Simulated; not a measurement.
# Ba2CuBrO2, HSE06: a self-consistent calculation at fixed positions

Program: an electronic-structure code (development build), plane waves with its own PAW datasets. The cell is strained, with displaced atoms. It was generated, and needn't be a real material.

## Input

Lengths are in Å, energies in eV and positions fractional. Keys for the starting density, mixing and convergence are left out.

```yaml
crystal:
  lattice:
    - [4.195016, 0.055096, -0.005846]
    - [-2.049794, 3.678882, 0.012038]
    - [-2.094993, 1.232037, 9.77073]
  atoms:
    - { symbol: Ba, position: [0.750745, 0.257159, 0.246447] }
    - { symbol: Ba, position: [0.254986, 0.765745, 0.757234] }
    - { symbol: Cu, position: [0.50311, 0.49572, 0.501907] }
    - { symbol: Br, position: [0.999557, 0.001962, 0.997407] }
    - { symbol: O, position: [0.424682, 0.550073, 0.311566] }
    - { symbol: O, position: [0.560248, 0.446885, 0.679934] }
kpoints:
  mp_grid: { grid: [2, 2, 1], shift: [0, 0, 0] }
magnetization:
  spin_polarized: false
scf:
  occupations: { method: fermi_dirac }
hamiltonian:
  pseudopotentials: { kind: paw }
  xc: hse06
basis:
  ecutwfc: 420
```

## Result

The hybrid ran on the mesh above. Its free energy and density were then corrected to a 5×5×2 mesh, by adding the change that a PBE run showed between the two meshes.

- Free energy: -22460.0729 eV per cell, -3743.3455 eV per atom (its zero depends on the PAW datasets)
- Valence electrons: 58
- k-points at the start of the run: 4
- Spin: not polarised

Electrons near each atom are the smooth valence density's integral over a sphere (radii in Å: Ba 1.40, Cu 1.40, Br 1.40, O 0.95). The spheres may overlap, only waves up to 11 Å⁻¹ are summed, and the values aren't ionic charges.

| Atom | Electrons |
|---|---|
| Ba 1 | 7.41 |
| Ba 2 | 7.39 |
| Cu 3 | 19.28 |
| Br 4 | 6.16 |
| O 5 | 5.70 |
| O 6 | 5.74 |

Long-wave Fourier components of the smooth valence density, as its integral over the cell times exp(-iG·r), in electrons:

| h k l | d, Å | Re | Im |
|---|---|---|---|
| 0 0 1 | 9.765 | -16.1 | 0.18 |
| 0 0 2 | 4.882 | 1.83 | -0.35 |
| 0 1 0 | 3.674 | -21.3 | -0.59 |
| 1 0 0 | 3.662 | -21.3 | -0.12 |
| 0 1 1 | 3.596 | 17.2 | 1.27 |
| 1 -1 -1 | 3.585 | -21.6 | 0.40 |
| 1 0 -1 | 3.579 | 17.9 | 0.03 |
| 1 -1 0 | 3.501 | 17.7 | -0.85 |
| 0 1 -1 | 3.300 | 27.6 | -0.01 |
| 1 0 1 | 3.296 | 26.5 | -0.65 |
| 0 0 3 | 3.255 | -3.42 | 1.50 |
| 1 -1 -2 | 3.244 | 26.3 | 0.20 |
| 0 1 2 | 3.139 | -8.53 | 0.34 |
| 1 0 -2 | 3.123 | -9.11 | -0.18 |

This state isn't known to be the ground state.
